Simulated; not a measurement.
# Sb2Y, PBE: a self-consistent calculation at fixed positions

Program: an electronic-structure code (development build), plane waves with its own PAW datasets. The cell is a crystal's, with a point defect. It was generated, and needn't be a real material.

## Input

Lengths are in Å, energies in eV and positions fractional. Keys for the starting density, mixing and convergence are left out.

```yaml
crystal:
  lattice:
    - [-3.059605, -0.026252, 3.122195]
    - [3.2493, -0.077686, 3.31189]
    - [-0.051434, 6.261043, -0.103938]
  atoms:
    - { symbol: Sb, position: [0.999456, 0.985919, 0.986505] }
    - { symbol: Sb, position: [0.507688, 0.542168, 0.484444] }
    - { symbol: "Y", position: [0.101329, 0.958319, 0.478898] }
kpoints:
  mp_grid: { grid: [4, 4, 3], shift: [0.5, 0.5, 0.5] }
magnetization:
  spin_polarized: false
scf:
  occupations: { method: fermi_dirac }
  lower_state_search: "off"
hamiltonian:
  pseudopotentials: { kind: paw }
  xc: pbe
basis:
  ecutwfc: 420
```

## Result

- Free energy: -16816.9705 eV per cell, -5605.6568 eV per atom (its zero depends on the PAW datasets)
- Energy extrapolated to zero smearing: -16816.9055 eV per cell
- Valence electrons: 41
- k-points at the start of the run: 24
- Spin: not polarised

Electrons near each atom are the smooth valence density's integral over a sphere (radii in Å: Sb 1.40, Y 1.40). The spheres may overlap, only waves up to 11 Å⁻¹ are summed, and the values aren't ionic charges.

| Atom | Electrons |
|---|---|
| Sb 1 | 12.89 |
| Sb 2 | 13.17 |
| Y 3 | 8.90 |

Long-wave Fourier components of the smooth valence density, as its integral over the cell times exp(-iG·r), in electrons:

| h k l | d, Å | Re | Im |
|---|---|---|---|
| 0 0 1 | 6.258 | -8.85 | -1.35 |
| 0 1 0 | 4.637 | 7.61 | 6.12 |
| 1 0 0 | 4.370 | 5.82 | -3.80 |
| 0 1 -1 | 3.788 | 13.8 | -4.58 |
| 0 1 1 | 3.666 | 14.4 | -2.45 |
| 1 0 -1 | 3.603 | 15.6 | 2.08 |
| 1 0 1 | 3.564 | 14.6 | 4.40 |
| 1 1 0 | 3.212 | 23.5 | -4.06 |
| 1 -1 0 | 3.150 | 21.5 | -3.03 |
| 0 0 2 | 3.129 | 23.2 | 4.74 |
| 1 1 -1 | 2.895 | -3.67 | 5.92 |
| 1 -1 1 | 2.831 | -2.97 | 0.71 |
| 1 1 1 | 2.821 | -4.67 | 4.43 |
| 1 -1 -1 | 2.797 | -2.41 | 1.66 |

This state isn't known to be the ground state.
